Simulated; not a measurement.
# CH3, a composed functional: a self-consistent calculation at fixed positions

Program: an electronic-structure code (development build), plane waves with its own PAW datasets. The system is an isolated atom, molecule or cluster in a periodic box.

## Input

Lengths are in Å, energies in eV and positions fractional. Keys for the starting density, mixing and convergence are left out.

```yaml
crystal:
  lattice:
    - [11.390651, 0.0, 0.0]
    - [0.0, 10.768169, 0.0]
    - [0.0, 0.0, 11.933347]
  atoms:
    - { symbol: C, position: [0.476158175, 0.530857613, 0.495134429], spin: 1.0 }
    - { symbol: H, position: [0.570682681, 0.516286699, 0.506431117], spin: 0.0 }
    - { symbol: H, position: [0.429317319, 0.508333558, 0.570944182], spin: 0.0 }
    - { symbol: H, position: [0.444322771, 0.469142387, 0.429055818], spin: 0.0 }
kpoints:
  mp_grid: { grid: [1, 1, 1], shift: [0.0, 0.0, 0.0] }
magnetization:
  spin_polarized: true
scf:
  occupations: { method: fermi_dirac, width: 0.0243 }
hamiltonian:
  pseudopotentials: { kind: paw }
  xc: { exchange: { slater: 0.63, rpw86: 0.37 }, correlation: lda }
basis:
  ecutwfc: 420
```

## Result

- Free energy: -295.3736 eV per cell, -73.8434 eV per atom (its zero depends on the PAW datasets)
- Energy extrapolated to zero smearing: -295.3736 eV per cell
- Valence electrons: 7
- k-points at the start of the run: 1
- Spin: collinear
- Total spin moment of the cell: about 1.0 μB

Electrons near each atom are the smooth valence density's integral over a sphere (radii in Å: C 1.06, H 0.66). The spheres may overlap, only waves up to 11 Å⁻¹ are summed, and the values aren't ionic charges. The spin moments are the program's own, from other spheres that don't overlap.

| Atom | Electrons | Spin moment, μB |
|---|---|---|
| C 1 | 4.17 | 0.18 |
| H 2 | 0.85 | 0.00 |
| H 3 | 0.88 | 0.00 |
| H 4 | 0.86 | 0.00 |

Long-wave Fourier components of the smooth valence density, as its integral over the cell times exp(-iG·r), in electrons:

| h k l | d, Å | Re | Im |
|---|---|---|---|
| 0 0 1 | 11.933 | -6.59 | -0.09 |
| 1 0 0 | 11.391 | -6.47 | -0.91 |
| 0 1 0 | 10.768 | -6.60 | 0.76 |
| 1 0 1 | 8.240 | 6.10 | 0.92 |
| 1 0 -1 | 8.240 | 6.10 | 0.72 |
| 0 1 1 | 7.995 | 6.15 | -0.66 |
| 0 1 -1 | 7.995 | 6.28 | -0.82 |
| 1 1 0 | 7.825 | 6.15 | 0.14 |
| 1 -1 0 | 7.825 | 6.07 | 1.57 |
| 1 1 1 | 6.544 | -5.74 | -0.14 |
| 1 1 -1 | 6.544 | -5.86 | -0.01 |
| 1 -1 1 | 6.544 | -5.78 | -1.58 |
| 1 -1 -1 | 6.544 | -5.66 | -1.35 |
| 0 0 2 | 5.967 | 5.50 | 0.16 |

This state isn't known to be the ground state.
